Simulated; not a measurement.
# O7Re2Bi2, r2SCAN: a self-consistent calculation at fixed positions

Program: an electronic-structure code (development build), plane waves with its own PAW datasets. The cell is a crystal's, with a point defect. It was generated, and needn't be a real material.

## Input

Lengths are in Å, energies in eV and positions fractional. Keys for the starting density, mixing and convergence are left out.

```yaml
crystal:
  lattice:
    - [3.957009, 0.026207, 0.007471]
    - [1.9276, -7.570546, -0.058276]
    - [-0.010769, -0.04602, -5.624277]
  atoms:
    - { symbol: O, position: [0.167959, 0.628787, 0.506099] }
    - { symbol: O, position: [0.778266, 0.419486, 0.030537] }
    - { symbol: O, position: [0.765469, 0.377906, 0.537734] }
    - { symbol: O, position: [0.206946, 0.651079, 0.003222] }
    - { symbol: Re, position: [0.110852, 0.826437, 0.748684] }
    - { symbol: Re, position: [0.921187, 0.191935, 0.271403] }
    - { symbol: Bi, position: [0.285231, 0.373984, 0.744803] }
    - { symbol: Bi, position: [0.640106, 0.637082, 0.265673] }
    - { symbol: O, position: [0.554771, 0.825473, 0.757592] }
    - { symbol: O, position: [0.395983, 0.189105, 0.25212] }
    - { symbol: O, position: [0.009318, 0.973747, 0.052117] }
kpoints:
  mp_grid: { grid: [5, 3, 3], shift: [0.5, 0.0, 0.5] }
magnetization:
  spin_polarized: false
scf:
  occupations: { method: fermi_dirac }
  lower_state_search: "off"
hamiltonian:
  pseudopotentials: { kind: paw }
  xc: r2scan
total_charge: 1
basis:
  ecutwfc: 500
```

## Result

- Free energy: -50566.3344 eV per cell, -4596.9395 eV per atom (its zero depends on the PAW datasets)
- Energy extrapolated to zero smearing: -50566.2179 eV per cell
- Valence electrons: 101
- k-points at the start of the run: 23
- Spin: not polarised

Electrons near each atom are the smooth valence density's integral over a sphere (radii in Å: O 0.95, Re 1.40, Bi 1.40). The spheres may overlap, only waves up to 11 Å⁻¹ are summed, and the values aren't ionic charges.

| Atom | Electrons |
|---|---|
| O 1 | 5.69 |
| O 2 | 5.63 |
| O 3 | 5.69 |
| O 4 | 5.69 |
| Re 5 | 14.03 |
| Re 6 | 13.55 |
| Bi 7 | 12.46 |
| Bi 8 | 12.60 |
| O 9 | 5.75 |
| O 10 | 5.67 |
| O 11 | 5.56 |

Long-wave Fourier components of the smooth valence density, as its integral over the cell times exp(-iG·r), in electrons:

| h k l | d, Å | Re | Im |
|---|---|---|---|
| 0 1 0 | 7.582 | -12.9 | 2.76 |
| 0 0 1 | 5.624 | 2.32 | -1.33 |
| 0 1 1 | 4.553 | -7.94 | 2.67 |
| 0 1 -1 | 4.482 | 18.2 | 4.12 |
| 1 0 0 | 3.841 | 9.59 | -4.47 |
| 1 1 0 | 3.816 | 16.2 | -4.42 |
| 0 2 0 | 3.791 | -15.3 | 3.20 |
| 1 0 -1 | 3.183 | -16.3 | -1.93 |
| 0 2 1 | 3.168 | -29.3 | 4.02 |
| 1 0 1 | 3.160 | 22.3 | -1.16 |
| 1 1 1 | 3.159 | -14.3 | -1.93 |
| 1 1 -1 | 3.157 | 21.9 | 1.94 |
| 1 -1 0 | 3.136 | 1.96 | -0.34 |
| 0 2 -1 | 3.120 | 41.0 | 1.09 |

This state isn't known to be the ground state.
